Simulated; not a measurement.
# AlPt3, PBE: a self-consistent calculation at fixed positions

Program: an electronic-structure code (development build), plane waves with its own PAW datasets. The cell is a known structure type with other elements put in, at an estimated volume. It was generated, and needn't be a real material.

## Input

Lengths are in Å, energies in eV and positions fractional. Keys for the starting density, mixing and convergence are left out.

```yaml
crystal:
  lattice:
    - [0.0, 4.364587, 0.0]
    - [4.364587, 0.0, 0.0]
    - [2.182293, 2.182293, -4.228657]
  atoms:
    - { symbol: Al, position: [0.0, 0.0, 0.0] }
    - { symbol: Pt, position: [0.5, 0.5, 0.0] }
    - { symbol: Pt, position: [0.25, 0.75, 0.5] }
    - { symbol: Pt, position: [0.75, 0.25, 0.5] }
kpoints:
  mp_grid: { grid: [5, 5, 4], shift: [0.5, 0.5, 0.5] }
magnetization:
  spin_polarized: false
scf:
  occupations: { method: fermi_dirac }
  lower_state_search: "off"
hamiltonian:
  pseudopotentials: { kind: paw }
  xc: pbe
basis:
  ecutwfc: 420
```

## Result

- Free energy: -38106.4975 eV per cell, -9526.6244 eV per atom (its zero depends on the PAW datasets)
- Energy extrapolated to zero smearing: -38106.4258 eV per cell
- Valence electrons: 57
- k-points at the start of the run: 30
- Spin: not polarised

Electrons near each atom are the smooth valence density's integral over a sphere (radii in Å: Al 1.40, Pt 1.40). The spheres may overlap, only waves up to 11 Å⁻¹ are summed, and the values aren't ionic charges.

| Atom | Electrons |
|---|---|
| Al 1 | 1.62 |
| Pt 2 | 16.64 |
| Pt 3 | 16.63 |
| Pt 4 | 16.63 |

Long-wave Fourier components of the smooth valence density, as the integral over the cell of the density times exp(-iG·r), in electrons:

| h k l | d, Å | Re | Im |
|---|---|---|---|
| 0 0 1 | 4.229 | -12.6 | 0.00 |
| 0 1 0 | 3.879 | -12.2 | 0.00 |
| 0 1 1 | 3.879 | -12.2 | 0.00 |
| 1 0 1 | 3.879 | -12.2 | 0.00 |
| 1 0 0 | 3.879 | -12.2 | 0.00 |
| 1 1 1 | 3.086 | -10.6 | 0.00 |
| 1 -1 0 | 3.086 | -10.7 | 0.00 |
| 1 1 0 | 2.493 | 26.5 | 0.00 |
| 1 -1 1 | 2.493 | 26.5 | 0.00 |
| 1 -1 -1 | 2.493 | 26.5 | 0.00 |
| 1 1 2 | 2.493 | 26.5 | 0.00 |
| 0 1 -1 | 2.368 | -8.33 | 0.00 |
| 1 0 2 | 2.368 | -8.33 | 0.00 |
| 1 0 -1 | 2.368 | -8.33 | 0.00 |

This state isn't known to be the ground state.
